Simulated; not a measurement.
# Sb2P4, ωPBEh: a self-consistent calculation at fixed positions

Program: an electronic-structure code (development build), plane waves with its own PAW datasets. The cell is a known structure type with other elements put in, at an estimated volume. It was generated, and needn't be a real material.

## Input

Lengths are in Å, energies in eV and positions fractional. Keys for the starting density, mixing and convergence are left out.

```yaml
crystal:
  lattice:
    - [5.670156, 0.0, 0.0]
    - [0.0, 6.485867, 0.0]
    - [0.0, 0.0, 3.1567]
  atoms:
    - { symbol: Sb, position: [0.0, 0.0, 0.0] }
    - { symbol: Sb, position: [0.5, 0.5, 0.5] }
    - { symbol: P, position: [0.1701, 0.3671, 0.0] }
    - { symbol: P, position: [0.8299, 0.6329, 0.0] }
    - { symbol: P, position: [0.6701, 0.1329, 0.5] }
    - { symbol: P, position: [0.3299, 0.8671, 0.5] }
kpoints:
  mp_grid: { grid: [2, 2, 4], shift: [0, 0, 0] }
magnetization:
  spin_polarized: false
scf:
  occupations: { method: fermi_dirac }
hamiltonian:
  pseudopotentials: { kind: paw }
  xc: wpbeh
basis:
  ecutwfc: 420
```

## Result

The hybrid ran on the mesh above. Its free energy and density were then corrected to a 3×3×6 mesh, by adding the change that a PBE run showed between the two meshes.

- Free energy: -15992.9040 eV per cell, -2665.4840 eV per atom (its zero depends on the PAW datasets)
- Valence electrons: 50
- k-points at the start of the run: 12
- Spin: not polarised

Electrons near each atom are the smooth valence density's integral over a sphere (radii in Å: Sb 1.40, P 1.39). The spheres may overlap, only waves up to 11 Å⁻¹ are summed, and the values aren't ionic charges.

| Atom | Electrons |
|---|---|
| Sb 1 | 13.31 |
| Sb 2 | 13.31 |
| P 3 | 4.47 |
| P 4 | 4.47 |
| P 5 | 4.47 |
| P 6 | 4.47 |

Long-wave Fourier components of the smooth valence density, as its integral over the cell times exp(-iG·r), in electrons:

| h k l | d, Å | Re | Im |
|---|---|---|---|
| 1 1 0 | 4.269 | 18.4 | 0.00 |
| 1 -1 0 | 4.269 | 18.4 | 0.00 |
| 0 2 0 | 3.243 | 18.0 | 0.00 |
| 0 1 1 | 2.838 | 12.9 | 0.00 |
| 0 1 -1 | 2.838 | 12.9 | 0.00 |
| 2 0 0 | 2.835 | 13.4 | 0.00 |
| 1 2 0 | 2.815 | 5.35 | 0.00 |
| 1 -2 0 | 2.815 | -5.35 | 0.00 |
| 1 0 1 | 2.758 | 19.1 | 0.00 |
| 1 0 -1 | 2.758 | 19.1 | 0.00 |
| 2 1 0 | 2.598 | -3.03 | 0.00 |
| 2 -1 0 | 2.598 | 3.03 | 0.00 |
| 1 1 1 | 2.538 | -2.80 | 0.00 |
| 1 1 -1 | 2.538 | -2.80 | 0.00 |

This state isn't known to be the ground state.
